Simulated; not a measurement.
# Ag4Lu, PBE0: a self-consistent calculation at fixed positions

Program: an electronic-structure code (development build), plane waves with its own PAW datasets. The cell is strained, with displaced atoms. It was generated, and needn't be a real material.

## Input

Lengths are in Å, energies in eV and positions fractional. Keys for the starting density, mixing and convergence are left out.

```yaml
crystal:
  lattice:
    - [-0.012619, -0.021484, 4.275545]
    - [3.461977, -3.380979, 2.144882]
    - [3.478998, 3.38538, -2.165124]
  atoms:
    - { symbol: Ag, position: [0.376859, 0.804623, 0.602259] }
    - { symbol: Ag, position: [0.235231, 0.3851, 0.795733] }
    - { symbol: Ag, position: [0.592554, 0.199891, 0.401515] }
    - { symbol: Ag, position: [0.819297, 0.607514, 0.210149] }
    - { symbol: Lu, position: [0.994331, 0.0105, 0.003437] }
kpoints:
  mp_grid: { grid: [3, 2, 2], shift: [0, 0, 0] }
magnetization:
  spin_polarized: false
scf:
  occupations: { method: fermi_dirac }
hamiltonian:
  pseudopotentials: { kind: paw }
  xc: pbe0
basis:
  ecutwfc: 420
```

## Result

The hybrid ran on the mesh above. Its free energy and density were then corrected to a 5×4×4 mesh, by adding the change that a PBE run showed between the two meshes.

- Free energy: -45103.6513 eV per cell, -9020.7303 eV per atom (its zero depends on the PAW datasets)
- Valence electrons: 101
- k-points at the start of the run: 8
- Spin: not polarised

Electrons near each atom are the smooth valence density's integral over a sphere (radii in Å: Ag 1.40, Lu 1.40). The spheres may overlap, only waves up to 11 Å⁻¹ are summed, and the values aren't ionic charges.

| Atom | Electrons |
|---|---|
| Ag 1 | 18.08 |
| Ag 2 | 18.08 |
| Ag 3 | 18.09 |
| Ag 4 | 18.07 |
| Lu 5 | 22.75 |

Long-wave Fourier components of the smooth valence density, as its integral over the cell times exp(-iG·r), in electrons:

| h k l | d, Å | Re | Im |
|---|---|---|---|
| 0 0 1 | 4.840 | 3.60 | -0.31 |
| 0 1 0 | 4.834 | 6.75 | -2.11 |
| 1 0 -1 | 3.650 | 1.88 | 5.65 |
| 1 1 0 | 3.631 | 5.38 | 3.68 |
| 1 1 -1 | 3.628 | 4.65 | -3.61 |
| 1 0 0 | 3.595 | 4.01 | -2.71 |
| 0 1 1 | 3.470 | 7.16 | -0.97 |
| 0 1 -1 | 3.372 | 3.73 | -1.78 |
| 1 0 -2 | 2.515 | 7.58 | 4.25 |
| 1 -1 -1 | 2.502 | 57.5 | 0.76 |
| 1 2 0 | 2.501 | 58.1 | -2.68 |
| 1 1 1 | 2.491 | 4.86 | 2.40 |
| 1 1 -2 | 2.488 | 57.8 | 0.08 |
| 1 2 -1 | 2.481 | 5.66 | -3.31 |

This state isn't known to be the ground state.
